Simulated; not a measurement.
# Ti4Ni12, a composed functional: a self-consistent calculation at fixed positions

Program: an electronic-structure code (development build), plane waves with its own PAW datasets. The cell is a slab in vacuum. It was generated, and needn't be a real material.

## Input

Lengths are in Å, energies in eV and positions fractional. Keys for the starting density, mixing and convergence are left out.

```yaml
crystal:
  lattice:
    - [8.310308, 0.0, 0.0]
    - [-0.199789, -5.223096, 0.0]
    - [0.0, 0.0, 20.86440627]
  atoms:
    - { symbol: Ti, position: [0.997184, 0.674706, 0.55764371] }
    - { symbol: Ti, position: [0.486422, 0.632296, 0.55320953] }
    - { symbol: Ti, position: [0.238426, 0.612849, 0.40739237] }
    - { symbol: Ti, position: [0.741518, 0.141372, 0.48882527] }
    - { symbol: Ni, position: [0.982402, 0.879562, 0.44633174] }
    - { symbol: Ni, position: [0.481054, 0.408543, 0.45323879] }
    - { symbol: Ni, position: [0.996868, 0.132541, 0.55800415] }
    - { symbol: Ni, position: [0.512108, 0.898294, 0.45386336] }
    - { symbol: Ni, position: [0.989635, 0.400951, 0.45581063] }
    - { symbol: Ni, position: [0.483313, 0.153529, 0.54937785] }
    - { symbol: Ni, position: [0.243994, 0.404429, 0.51819613] }
    - { symbol: Ni, position: [0.744919, 0.415409, 0.59260763] }
    - { symbol: Ni, position: [0.240297, 0.116142, 0.41626743] }
    - { symbol: Ni, position: [0.743805, 0.895029, 0.59251] }
    - { symbol: Ni, position: [0.231946, 0.900207, 0.51967798] }
    - { symbol: Ni, position: [0.747299, 0.642523, 0.48562284] }
kpoints:
  mp_grid: { grid: [2, 4, 1], shift: [0.0, 0.0, 0.0] }
magnetization:
  spin_polarized: false
scf:
  occupations: { method: gaussian, width: 0.0128 }
  lower_state_search: "off"
hamiltonian:
  pseudopotentials: { kind: paw }
  xc: { exchange: r2scan, correlation: pbe }
efield:
  axis: 3
  dipole_correction: true
  amplitude: -0.06
basis:
  ecutwfc: 500
```

## Result

- Free energy: -80142.9419 eV per cell, -5008.9339 eV per atom (its zero depends on the PAW datasets)
- Energy extrapolated to zero smearing: -80142.9408 eV per cell
- Valence electrons: 264
- k-points at the start of the run: 6
- Spin: not polarised

Electrons near each atom are the smooth valence density's integral over a sphere (radii in Å: Ti 1.40, Ni 1.38). The spheres may overlap, only waves up to 11 Å⁻¹ are summed, and the values aren't ionic charges.

| Atom | Electrons |
|---|---|
| Ti 1 | 10.99 |
| Ti 2 | 10.99 |
| Ti 3 | 10.74 |
| Ti 4 | 11.06 |
| Ni 5 | 17.63 |
| Ni 6 | 17.80 |
| Ni 7 | 17.68 |
| Ni 8 | 17.70 |
| Ni 9 | 17.71 |
| Ni 10 | 17.73 |
| Ni 11 | 17.85 |
| Ni 12 | 17.54 |
| Ni 13 | 17.52 |
| Ni 14 | 17.57 |
| Ni 15 | 17.76 |
| Ni 16 | 17.84 |

Long-wave Fourier components of the smooth valence density, as its integral over the cell times exp(-iG·r), in electrons:

| h k l | d, Å | Re | Im |
|---|---|---|---|
| 0 0 1 | 20.864 | -245 | 4.80 |
| 0 0 2 | 10.432 | 192 | -6.98 |
| 1 0 0 | 8.304 | 2.53 | 0.38 |
| 1 0 1 | 7.716 | -27.3 | 0.56 |
| 1 0 -1 | 7.716 | 23.7 | 1.64 |
| 0 0 3 | 6.955 | -122 | 5.09 |
| 1 0 2 | 6.497 | 39.9 | -4.01 |
| 1 0 -2 | 6.497 | -40.0 | -5.67 |
| 1 0 3 | 5.332 | -34.5 | 8.31 |
| 1 0 -3 | 5.332 | 39.6 | 9.77 |
| 0 1 0 | 5.223 | 6.57 | -4.28 |
| 0 0 4 | 5.216 | 50.8 | 0.56 |
| 0 1 1 | 5.067 | -3.82 | 4.79 |
| 0 1 -1 | 5.067 | -7.49 | 3.13 |

This state isn't known to be the ground state.
